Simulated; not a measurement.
# Ti2Si2O8Ag4, r2SCAN: a self-consistent calculation at fixed positions

Program: an electronic-structure code (development build), plane waves with its own PAW datasets. The cell is a known structure type with other elements put in, at an estimated volume. It was generated, and needn't be a real material.

## Input

Lengths are in Å, energies in eV and positions fractional. Keys for the starting density, mixing and convergence are left out.

```yaml
crystal:
  lattice:
    - [7.07804918, 0.0, 0.0]
    - [0.0, 5.57934851, 0.0]
    - [0.04205331, 0.0, 5.50123166]
  atoms:
    - { symbol: Ti, position: [0.0, 0.192, 0.001] }
    - { symbol: Ti, position: [0.5, 0.808, 0.501] }
    - { symbol: Si, position: [0.252, 0.698, 0.022] }
    - { symbol: Si, position: [0.752, 0.302, 0.522] }
    - { symbol: O, position: [0.712, 0.587, 0.429] }
    - { symbol: O, position: [0.212, 0.413, 0.929] }
    - { symbol: Ag, position: [0.5, 0.198, 0.001] }
    - { symbol: Ag, position: [0.0, 0.802, 0.501] }
    - { symbol: O, position: [0.299, 0.705, 0.303] }
    - { symbol: O, position: [0.799, 0.295, 0.803] }
    - { symbol: Ag, position: [0.75, 0.7, 0.0] }
    - { symbol: Ag, position: [0.25, 0.3, 0.5] }
    - { symbol: O, position: [0.95, 0.212, 0.352] }
    - { symbol: O, position: [0.45, 0.788, 0.852] }
    - { symbol: O, position: [0.566, 0.15, 0.44] }
    - { symbol: O, position: [0.066, 0.85, 0.94] }
kpoints:
  mp_grid: { grid: [3, 3, 3], shift: [0.0, 0.5, 0.5] }
magnetization:
  spin_polarized: false
scf:
  occupations: { method: fermi_dirac }
  lower_state_search: "off"
hamiltonian:
  pseudopotentials: { kind: paw }
  xc: r2scan
basis:
  ecutwfc: 500
```

## Result

- Free energy: -41257.7709 eV per cell, -2578.6107 eV per atom (its zero depends on the PAW datasets)
- Energy extrapolated to zero smearing: -41257.5634 eV per cell
- Valence electrons: 156
- k-points at the start of the run: 10
- Spin: not polarised

Electrons near each atom are the smooth valence density's integral over a sphere (radii in Å: Ti 1.40, Si 1.40, O 0.95, Ag 1.40). The spheres may overlap, only waves up to 11 Å⁻¹ are summed, and the values aren't ionic charges.

| Atom | Electrons |
|---|---|
| Ti 1 | 11.44 |
| Ti 2 | 11.44 |
| Si 3 | 6.67 |
| Si 4 | 6.67 |
| O 5 | 5.81 |
| O 6 | 5.81 |
| Ag 7 | 17.92 |
| Ag 8 | 17.92 |
| O 9 | 5.92 |
| O 10 | 5.92 |
| Ag 11 | 17.95 |
| Ag 12 | 17.95 |
| O 13 | 5.78 |
| O 14 | 5.78 |
| O 15 | 5.84 |
| O 16 | 5.84 |

Long-wave Fourier components of the smooth valence density, as its integral over the cell times exp(-iG·r), in electrons:

| h k l | d, Å | Re | Im |
|---|---|---|---|
| 0 1 0 | 5.579 | 2.44 | 0.00 |
| 1 1 0 | 4.382 | -14.8 | 6.11 |
| 1 -1 0 | 4.382 | 14.8 | -6.11 |
| 1 0 1 | 4.360 | -8.02 | 14.9 |
| 1 0 -1 | 4.327 | -5.30 | 15.5 |
| 0 1 1 | 3.917 | 0.69 | -7.15 |
| 0 1 -1 | 3.917 | -0.69 | -7.15 |
| 2 0 0 | 3.539 | 11.2 | -0.26 |
| 1 1 1 | 3.435 | -1.18 | -5.26 |
| 1 -1 1 | 3.435 | -1.18 | -5.26 |
| 1 1 -1 | 3.420 | -2.25 | -2.37 |
| 1 -1 -1 | 3.420 | -2.25 | -2.37 |
| 2 1 0 | 2.989 | 35.7 | -0.57 |
| 2 -1 0 | 2.989 | 35.7 | -0.57 |

This state isn't known to be the ground state.
